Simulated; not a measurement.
# Ni3V, a composed functional: a self-consistent calculation at fixed positions

Program: an electronic-structure code (development build), plane waves with its own PAW datasets. The cell matches entry 1539396 of the Crystallography Open Database, at 0.986 times its volume per atom.

## Input

Lengths are in Å, energies in eV and positions fractional. Keys for the starting density, mixing and convergence are left out.

```yaml
crystal:
  lattice:
    - [0.0, 3.505781, 0.0]
    - [3.505781, 0.0, 0.0]
    - [1.75289, 1.75289, -3.575458]
  atoms:
    - { symbol: Ni, position: [0.5, 0.5, 0.0] }
    - { symbol: V, position: [0.0, 0.0, 0.0] }
    - { symbol: Ni, position: [0.75, 0.25, 0.5] }
    - { symbol: Ni, position: [0.25, 0.75, 0.5] }
kpoints:
  mp_grid: { grid: [4, 4, 3], shift: [0, 0, 0] }
magnetization:
  spin_polarized: false
scf:
  occupations: { method: fermi_dirac, width: 0.0909 }
hamiltonian:
  pseudopotentials: { kind: paw }
  xc:
    exchange: pbe
    correlation: pbe
    exx: { coeff: 0.282, omega: 0.297 }
basis:
  ecutwfc: 420
```

## Result

The hybrid ran on the mesh above. Its free energy and density were then corrected to a 6×6×5 mesh, by adding the change that a PBE run showed between the two meshes.

- Free energy: -20423.4588 eV per cell, -5105.8647 eV per atom (its zero depends on the PAW datasets)
- Valence electrons: 67
- k-points at the start of the run: 17
- Spin: not polarised

Electrons near each atom are the smooth valence density's integral over a sphere (radii in Å: Ni 1.38, V 1.40). The spheres may overlap, only waves up to 11 Å⁻¹ are summed, and the values aren't ionic charges.

| Atom | Electrons |
|---|---|
| Ni 1 | 18.23 |
| V 2 | 12.48 |
| Ni 3 | 18.18 |
| Ni 4 | 18.18 |

Long-wave Fourier components of the smooth valence density, as its integral over the cell times exp(-iG·r), in electrons:

| h k l | d, Å | Re | Im |
|---|---|---|---|
| 0 0 1 | 3.575 | -5.48 | 0.00 |
| 0 1 0 | 3.148 | -5.47 | 0.00 |
| 1 0 0 | 3.148 | -5.47 | 0.00 |
| 0 1 1 | 3.148 | -5.47 | 0.00 |
| 1 0 1 | 3.148 | -5.47 | 0.00 |
| 1 -1 0 | 2.479 | -5.29 | 0.00 |
| 1 1 1 | 2.479 | -5.28 | 0.00 |
| 1 -1 1 | 2.037 | 37.7 | 0.00 |
| 1 -1 -1 | 2.037 | 37.7 | 0.00 |
| 1 1 0 | 2.037 | 37.7 | 0.00 |
| 1 1 2 | 2.037 | 37.7 | 0.00 |
| 0 1 2 | 1.971 | -4.89 | 0.00 |
| 1 0 2 | 1.971 | -4.89 | 0.00 |
| 0 1 -1 | 1.971 | -4.89 | 0.00 |

This state isn't known to be the ground state.
